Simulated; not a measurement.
# Sm2B12, PBE: a self-consistent calculation at fixed positions

Program: an electronic-structure code (development build), plane waves with its own PAW datasets. The cell is a slab in vacuum. It was generated, and needn't be a real material.

## Input

Lengths are in Å, energies in eV and positions fractional. Keys for the starting density, mixing and convergence are left out.

```yaml
crystal:
  lattice:
    - [4.209678, 0.0, 0.0]
    - [-0.033852, 5.834668, 0.0]
    - [0.0, 0.0, 15.286399]
  atoms:
    - { symbol: Sm, position: [0.476445, 0.737822, 0.093128] }
    - { symbol: Sm, position: [0.461267, 0.23314, 0.2755] }
    - { symbol: B, position: [0.292421, 0.236822, 0.093355] }
    - { symbol: B, position: [0.257449, 0.723435, 0.276327] }
    - { symbol: B, position: [0.673124, 0.248648, 0.089878] }
    - { symbol: B, position: [0.667161, 0.724502, 0.277108] }
    - { symbol: B, position: [0.985743, 0.399933, 0.033999] }
    - { symbol: B, position: [0.985637, 0.8798, 0.224077] }
    - { symbol: B, position: [0.987365, 0.083889, 0.148462] }
    - { symbol: B, position: [0.958865, 0.573187, 0.32913] }
    - { symbol: B, position: [0.998494, 0.387449, 0.148517] }
    - { symbol: B, position: [0.963379, 0.880377, 0.330827] }
    - { symbol: B, position: [0.992742, 0.091304, 0.038483] }
    - { symbol: B, position: [0.966449, 0.586624, 0.224029] }
kpoints:
  mp_grid: { grid: [4, 3, 1], shift: [0.0, 0.5, 0.0] }
magnetization:
  spin_polarized: false
scf:
  occupations: { method: fermi_dirac }
  lower_state_search: "off"
hamiltonian:
  pseudopotentials: { kind: paw }
  xc: pbe
basis:
  ecutwfc: 420
```

## Result

- Free energy: -18348.7527 eV per cell, -1310.6252 eV per atom (its zero depends on the PAW datasets)
- Energy extrapolated to zero smearing: -18347.9780 eV per cell
- Valence electrons: 68
- k-points at the start of the run: 7
- Spin: not polarised

Electrons near each atom are the smooth valence density's integral over a sphere (radii in Å: Sm 1.40, B 1.15). The spheres may overlap, only waves up to 11 Å⁻¹ are summed, and the values aren't ionic charges.

| Atom | Electrons |
|---|---|
| Sm 1 | 13.60 |
| Sm 2 | 13.60 |
| B 3 | 3.58 |
| B 4 | 3.66 |
| B 5 | 3.41 |
| B 6 | 3.53 |
| B 7 | 3.00 |
| B 8 | 3.75 |
| B 9 | 3.53 |
| B 10 | 3.30 |
| B 11 | 3.55 |
| B 12 | 3.21 |
| B 13 | 3.13 |
| B 14 | 3.88 |

Long-wave Fourier components of the smooth valence density, as the integral over the cell of the density times exp(-iG·r), in electrons:

| h k l | d, Å | Re | Im |
|---|---|---|---|
| 0 0 1 | 15.286 | 21.6 | -49.6 |
| 0 0 2 | 7.643 | -15.5 | -16.3 |
| 0 1 0 | 5.835 | -0.64 | 0.12 |
| 0 1 1 | 5.451 | -1.44 | 2.96 |
| 0 1 -1 | 5.451 | 0.63 | 2.44 |
| 0 0 3 | 5.096 | 6.44 | -1.71 |
| 0 1 2 | 4.638 | 4.10 | 4.89 |
| 0 1 -2 | 4.638 | -4.83 | 4.39 |
| 1 0 0 | 4.210 | -8.12 | -2.72 |
| 1 0 1 | 4.059 | -5.62 | 5.88 |
| 1 0 -1 | 4.059 | -1.11 | -7.94 |
| 0 1 3 | 3.838 | 8.43 | -2.39 |
| 0 1 -3 | 3.838 | -8.65 | -3.56 |
| 0 0 4 | 3.822 | 2.14 | -20.9 |

This state isn't known to be the ground state. Spin polarisation was switched off, and a magnetic state may lie much lower.
